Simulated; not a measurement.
# AsLiS4Zn, r2SCAN: a self-consistent calculation at fixed positions

Program: an electronic-structure code (development build), plane waves with its own PAW datasets. The cell is a known structure type with other elements put in, at an estimated volume, with no exact symmetry. It was generated, and needn't be a real material.

## Input

Lengths are in Å, energies in eV and positions fractional. Keys for the starting density, mixing and convergence are left out.

```yaml
crystal:
  lattice:
    - [0.00012719, 5.75001302, -0.00256571]
    - [5.75262246, 0.00012719, -0.00139514]
    - [2.87745845, 2.87706296, -4.46797207]
  atoms:
    - { symbol: As, position: [0.751321, 0.253492, 0.498728] }
    - { symbol: Li, position: [0.505288, 0.503684, 0.988121] }
    - { symbol: S, position: [0.417115, 0.917817, 0.732648] }
    - { symbol: S, position: [0.07513, 0.137967, 0.274196] }
    - { symbol: S, position: [0.850234, 0.342814, 0.732743] }
    - { symbol: S, position: [0.666805, 0.577975, 0.274005] }
    - { symbol: Zn, position: [0.995307, 0.999849, 0.004503] }
kpoints:
  mp_grid: { grid: [4, 4, 4], shift: [0.0, 0.0, 0.0] }
magnetization:
  spin_polarized: false
scf:
  occupations: { method: methfessel_paxton, width: 0.1731 }
  lower_state_search: "off"
hamiltonian:
  pseudopotentials: { kind: paw }
  xc: r2scan
basis:
  ecutwfc: 500
```

## Result

- Free energy: -12021.9141 eV per cell, -1717.4163 eV per atom (its zero depends on the PAW datasets)
- Energy extrapolated to zero smearing: -12021.9141 eV per cell
- Valence electrons: 54
- k-points at the start of the run: 36
- Spin: not polarised

Electrons near each atom are the smooth valence density's integral over a sphere (radii in Å: As 1.40, Li 1.40, S 1.32, Zn 1.40). The spheres may overlap, only waves up to 11 Å⁻¹ are summed, and the values aren't ionic charges.

| Atom | Electrons |
|---|---|
| As 1 | 15.52 |
| Li 2 | 2.88 |
| S 3 | 5.57 |
| S 4 | 5.58 |
| S 5 | 5.64 |
| S 6 | 5.74 |
| Zn 7 | 11.40 |

Long-wave Fourier components of the smooth valence density, as its integral over the cell times exp(-iG·r), in electrons:

| h k l | d, Å | Re | Im |
|---|---|---|---|
| 0 1 1 | 4.837 | 8.21 | 14.7 |
| 1 0 1 | 4.837 | 8.11 | -15.8 |
| 0 1 0 | 4.835 | 7.93 | -15.1 |
| 1 0 0 | 4.833 | 8.41 | 15.9 |
| 0 0 1 | 4.466 | -2.18 | -0.16 |
| 1 1 1 | 4.067 | -0.57 | 0.61 |
| 1 -1 0 | 4.067 | -0.76 | -0.31 |
| 1 1 2 | 3.008 | 20.5 | 9.79 |
| 1 -1 1 | 3.007 | 19.5 | -9.53 |
| 1 -1 -1 | 3.006 | 20.5 | 10.4 |
| 1 1 0 | 3.006 | 20.5 | -10.2 |
| 0 2 1 | 2.876 | 10.8 | -0.99 |
| 2 0 1 | 2.875 | 11.2 | 0.60 |
| 1 0 2 | 2.645 | 5.66 | 7.41 |

This state isn't known to be the ground state.
